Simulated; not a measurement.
# Rb2Cl6V2, a composed functional: a self-consistent calculation at fixed positions

Program: an electronic-structure code (development build), plane waves with its own PAW datasets. The cell is strained, with displaced atoms. It was generated, and needn't be a real material.

## Input

Lengths are in Å, energies in eV and positions fractional. Keys for the starting density, mixing and convergence are left out.

```yaml
crystal:
  lattice:
    - [6.967485, -0.029195, -0.045928]
    - [-3.509026, 6.241201, 0.060698]
    - [-0.038984, 0.036984, 5.92255]
  atoms:
    - { symbol: Rb, position: [0.294265, 0.626585, 0.752848] }
    - { symbol: Rb, position: [0.664962, 0.34802, 0.247983] }
    - { symbol: Cl, position: [0.207788, 0.321551, 0.281121] }
    - { symbol: Cl, position: [0.818209, 0.198374, 0.790819] }
    - { symbol: Cl, position: [0.69853, 0.823578, 0.284643] }
    - { symbol: Cl, position: [0.804978, 0.688542, 0.667315] }
    - { symbol: Cl, position: [0.133226, 0.807635, 0.197605] }
    - { symbol: Cl, position: [0.314991, 0.135322, 0.73535] }
    - { symbol: V, position: [0.002679, 0.028977, 0.984018] }
    - { symbol: V, position: [0.005514, 0.0128, 0.447483] }
kpoints:
  mp_grid: { grid: [3, 3, 3], shift: [0.0, 0.0, 0.0] }
magnetization:
  spin_polarized: false
scf:
  occupations: { method: fermi_dirac, width: 0.0153 }
  lower_state_search: "off"
hamiltonian:
  pseudopotentials: { kind: paw }
  xc: { exchange: r2scan, correlation: pbesol }
basis:
  ecutwfc: 500
```

## Result

- Free energy: -18944.1714 eV per cell, -1894.4171 eV per atom (its zero depends on the PAW datasets)
- Energy extrapolated to zero smearing: -18944.1675 eV per cell
- Valence electrons: 86
- k-points at the start of the run: 14
- Spin: not polarised

Electrons near each atom are the smooth valence density's integral over a sphere (radii in Å: Rb 1.40, Cl 1.28, V 1.40). The spheres may overlap, only waves up to 11 Å⁻¹ are summed, and the values aren't ionic charges.

| Atom | Electrons |
|---|---|
| Rb 1 | 7.45 |
| Rb 2 | 7.47 |
| Cl 3 | 6.40 |
| Cl 4 | 6.27 |
| Cl 5 | 6.43 |
| Cl 6 | 6.31 |
| Cl 7 | 6.28 |
| Cl 8 | 6.30 |
| V 9 | 11.92 |
| V 10 | 12.48 |

Long-wave Fourier components of the smooth valence density, as its integral over the cell times exp(-iG·r), in electrons:

| h k l | d, Å | Re | Im |
|---|---|---|---|
| 0 1 0 | 6.226 | 19.3 | -2.73 |
| 1 -1 0 | 6.101 | 24.7 | -0.50 |
| 1 0 0 | 6.059 | 22.9 | -0.23 |
| 0 0 1 | 5.922 | -1.70 | -2.95 |
| 0 1 1 | 4.317 | 1.58 | -4.43 |
| 1 -1 -1 | 4.287 | -1.19 | 7.39 |
| 0 1 -1 | 4.265 | 2.12 | -1.21 |
| 1 0 -1 | 4.247 | -1.41 | 0.43 |
| 1 0 1 | 4.224 | 4.42 | -4.23 |
| 1 -1 1 | 4.213 | -8.77 | -4.61 |
| 1 -2 0 | 3.579 | 20.0 | -0.26 |
| 1 1 0 | 3.553 | 18.9 | 0.07 |
| 2 -1 0 | 3.483 | 19.0 | 1.84 |
| 0 2 0 | 3.113 | 1.48 | -4.82 |

This state isn't known to be the ground state.
